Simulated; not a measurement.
# Yb2Si4Au4, r2SCAN: a self-consistent calculation at fixed positions

Program: an electronic-structure code (development build), plane waves with its own PAW datasets. The cell is a known structure type with other elements put in, at an estimated volume. It was generated, and needn't be a real material.

## Input

Lengths are in Å, energies in eV and positions fractional. Keys for the starting density, mixing and convergence are left out.

```yaml
crystal:
  lattice:
    - [4.14573733, 4.14573733, 0.0]
    - [-4.14573733, 4.14573733, 0.0]
    - [2.07286817, 2.07286817, -4.96584707]
  atoms:
    - { symbol: Yb, position: [0.0, 0.0, 0.0] }
    - { symbol: Yb, position: [0.5, 0.5, 0.0] }
    - { symbol: Si, position: [0.39, 0.0, 0.22] }
    - { symbol: Si, position: [0.89, 0.5, 0.22] }
    - { symbol: Si, position: [0.11, 0.5, 0.78] }
    - { symbol: Si, position: [0.61, 0.0, 0.78] }
    - { symbol: Au, position: [0.0, 0.75, 0.5] }
    - { symbol: Au, position: [0.5, 0.25, 0.5] }
    - { symbol: Au, position: [0.0, 0.25, 0.5] }
    - { symbol: Au, position: [0.5, 0.75, 0.5] }
kpoints:
  mp_grid: { grid: [4, 3, 4], shift: [0.0, 0.0, 0.5] }
magnetization:
  spin_polarized: false
scf:
  occupations: { method: fermi_dirac, width: 0.0863 }
hamiltonian:
  pseudopotentials: { kind: paw }
  xc: r2scan
basis:
  ecutwfc: 500
```

## Result

- Free energy: -82827.0178 eV per cell, -8282.7018 eV per atom (its zero depends on the PAW datasets)
- Energy extrapolated to zero smearing: -82826.9225 eV per cell
- Valence electrons: 140
- k-points at the start of the run: 12
- Spin: not polarised

Electrons near each atom are the smooth valence density's integral over a sphere (radii in Å: Yb 1.40, Si 1.40, Au 1.40). The spheres may overlap, only waves up to 11 Å⁻¹ are summed, and the values aren't ionic charges.

| Atom | Electrons |
|---|---|
| Yb 1 | 22.06 |
| Yb 2 | 22.06 |
| Si 3 | 3.87 |
| Si 4 | 3.87 |
| Si 5 | 3.87 |
| Si 6 | 3.87 |
| Au 7 | 18.20 |
| Au 8 | 18.20 |
| Au 9 | 18.20 |
| Au 10 | 18.20 |

Long-wave Fourier components of the smooth valence density, as its integral over the cell times exp(-iG·r), in electrons:

| h k l | d, Å | Re | Im |
|---|---|---|---|
| 0 0 1 | 4.966 | -20.1 | 0.00 |
| 1 -1 1 | 3.826 | 31.4 | 0.00 |
| 1 -1 0 | 3.826 | 31.4 | 0.00 |
| 1 1 0 | 3.826 | 31.4 | 0.00 |
| 1 1 1 | 3.826 | 31.4 | 0.00 |
| 2 0 1 | 2.932 | -9.56 | 0.00 |
| 0 2 0 | 2.932 | -9.54 | 0.00 |
| 1 1 2 | 2.587 | 30.9 | 0.00 |
| 1 -1 2 | 2.587 | 30.9 | 0.00 |
| 1 1 -1 | 2.587 | 30.9 | 0.00 |
| 1 -1 -1 | 2.587 | 30.9 | 0.00 |
| 2 0 2 | 2.524 | 69.0 | 0.00 |
| 0 2 1 | 2.524 | 69.1 | 0.00 |
| 0 2 -1 | 2.524 | 69.1 | 0.00 |

This state isn't known to be the ground state.
